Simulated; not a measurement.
# Si4La2, PBE: a self-consistent calculation at fixed positions

Program: an electronic-structure code (development build), plane waves with its own PAW datasets. The cell is a known structure type with other elements put in, at an estimated volume. It was generated, and needn't be a real material.

## Input

Lengths are in Å, energies in eV and positions fractional. Keys for the starting density, mixing and convergence are left out.

```yaml
crystal:
  lattice:
    - [3.961342, 0.0, 0.0]
    - [1.980671, -7.859034, 0.0]
    - [0.0, 0.0, -3.927899]
  atoms:
    - { symbol: Si, position: [0.441, 0.118, 0.75] }
    - { symbol: Si, position: [0.559, 0.882, 0.25] }
    - { symbol: La, position: [0.106, 0.788, 0.75] }
    - { symbol: La, position: [0.894, 0.212, 0.25] }
    - { symbol: Si, position: [0.75, 0.5, 0.75] }
    - { symbol: Si, position: [0.25, 0.5, 0.25] }
kpoints:
  mp_grid: { grid: [5, 3, 5], shift: [0.5, 0.0, 0.5] }
magnetization:
  spin_polarized: false
scf:
  occupations: { method: fermi_dirac }
  lower_state_search: "off"
hamiltonian:
  pseudopotentials: { kind: paw }
  xc: pbe
basis:
  ecutwfc: 420
```

## Result

- Free energy: -15044.3688 eV per cell, -2507.3948 eV per atom (its zero depends on the PAW datasets)
- Energy extrapolated to zero smearing: -15044.3046 eV per cell
- Valence electrons: 38
- k-points at the start of the run: 24
- Spin: not polarised

Electrons near each atom are the smooth valence density's integral over a sphere (radii in Å: Si 1.40, La 1.40). The spheres may overlap, only waves up to 11 Å⁻¹ are summed, and the values aren't ionic charges.

| Atom | Electrons |
|---|---|
| Si 1 | 3.34 |
| Si 2 | 3.34 |
| La 3 | 8.46 |
| La 4 | 8.46 |
| Si 5 | 3.18 |
| Si 6 | 3.18 |

Long-wave Fourier components of the smooth valence density, as its integral over the cell times exp(-iG·r), in electrons:

| h k l | d, Å | Re | Im |
|---|---|---|---|
| 0 1 0 | 7.859 | 2.67 | 0.00 |
| 0 2 0 | 3.929 | -6.46 | 0.00 |
| 1 0 0 | 3.841 | 5.64 | 0.00 |
| 1 1 0 | 3.841 | 5.64 | 0.00 |
| 0 1 1 | 3.514 | -7.78 | 0.00 |
| 0 1 -1 | 3.514 | 7.78 | 0.00 |
| 1 2 0 | 3.160 | -4.70 | 0.00 |
| 1 -1 0 | 3.160 | -4.70 | 0.00 |
| 0 2 1 | 2.778 | -1.47 | 0.00 |
| 0 2 -1 | 2.778 | 1.47 | 0.00 |
| 1 0 1 | 2.746 | 3.18 | 0.00 |
| 1 0 -1 | 2.746 | -3.18 | 0.00 |
| 1 1 1 | 2.746 | -3.18 | 0.00 |
| 1 1 -1 | 2.746 | 3.18 | 0.00 |

This state isn't known to be the ground state.
